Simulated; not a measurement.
# Cl6Pt2Mn, PBE +U: a self-consistent calculation at fixed positions

Program: an electronic-structure code (development build), plane waves with its own PAW datasets. The cell is a known structure type with other elements put in, at an estimated volume. It was generated, and needn't be a real material.

## Input

Lengths are in Å, energies in eV and positions fractional. Keys for the starting density, mixing and convergence are left out.

```yaml
crystal:
  lattice:
    - [0.0, 4.51524182, 4.51524182]
    - [4.51524182, 0.0, 4.51524182]
    - [4.51524182, 4.51524182, 0.0]
  atoms:
    - { symbol: Cl, position: [0.764, 0.236, 0.236] }
    - { symbol: Cl, position: [0.236, 0.764, 0.236] }
    - { symbol: Cl, position: [0.236, 0.764, 0.764] }
    - { symbol: Cl, position: [0.764, 0.236, 0.764] }
    - { symbol: Cl, position: [0.236, 0.236, 0.764] }
    - { symbol: Cl, position: [0.764, 0.764, 0.236] }
    - { symbol: Pt, position: [0.25, 0.25, 0.25] }
    - { symbol: Pt, position: [0.75, 0.75, 0.75] }
    - { symbol: Mn, position: [0.0, 0.0, 0.0] }
kpoints:
  mp_grid: { grid: [4, 4, 4], shift: [0.0, 0.0, 0.0] }
magnetization:
  spin_polarized: true
scf:
  occupations: { method: fermi_dirac }
hamiltonian:
  pseudopotentials: { kind: paw }
  xc: pbe
  hubbard:
    projectors: all-electron-ortho-atomic
    sites:
      - { species: Mn, l: d, u_eff: 6.86 }
      - { species: Cl, l: p, u_eff: 0.0 }
    v: [{ species: [Mn, Cl], l: [d, p], v: 0.37, r_cut: 2.557 }]
basis:
  ecutwfc: 420
```

## Result

- Free energy: -35414.6671 eV per cell, -3934.9630 eV per atom (its zero depends on the PAW datasets)
- Energy extrapolated to zero smearing: -35414.5075 eV per cell
- Valence electrons: 93
- k-points at the start of the run: 8
- Spin: collinear
- Total spin moment of the cell: about 1.1 μB

Electrons near each atom are the smooth valence density's integral over a sphere (radii in Å: Cl 1.28, Pt 1.40, Mn 1.40). The spheres may overlap, only waves up to 11 Å⁻¹ are summed, and the values aren't ionic charges. The spin moments are the program's own, from other spheres that don't overlap.

| Atom | Electrons | Spin moment, μB |
|---|---|---|
| Cl 1 | 6.26 | -0.10 |
| Cl 2 | 6.26 | -0.10 |
| Cl 3 | 6.26 | -0.10 |
| Cl 4 | 6.26 | -0.10 |
| Cl 5 | 6.26 | -0.10 |
| Cl 6 | 6.26 | -0.10 |
| Pt 7 | 16.39 | -0.80 |
| Pt 8 | 16.39 | -0.80 |
| Mn 9 | 15.67 | 3.09 |

Long-wave Fourier components of the smooth valence density, as its integral over the cell times exp(-iG·r), in electrons:

| h k l | d, Å | Re | Im |
|---|---|---|---|
| 0 0 1 | 5.214 | 15.8 | 0.00 |
| 0 1 0 | 5.214 | 15.8 | 0.00 |
| 1 0 0 | 5.214 | 15.8 | 0.00 |
| 1 1 1 | 5.214 | 15.8 | 0.00 |
| 0 1 1 | 4.515 | -5.61 | 0.00 |
| 1 0 1 | 4.515 | -5.61 | 0.00 |
| 1 1 0 | 4.515 | -5.61 | 0.00 |
| 0 1 -1 | 3.193 | 26.1 | 0.00 |
| 1 0 -1 | 3.193 | 26.1 | 0.00 |
| 1 1 2 | 3.193 | 26.1 | 0.00 |
| 1 2 1 | 3.193 | 26.1 | 0.00 |
| 1 -1 0 | 3.193 | 26.1 | 0.00 |
| 2 1 1 | 3.193 | 26.1 | 0.00 |
| 0 1 2 | 2.723 | 9.13 | 0.00 |

This state isn't known to be the ground state.
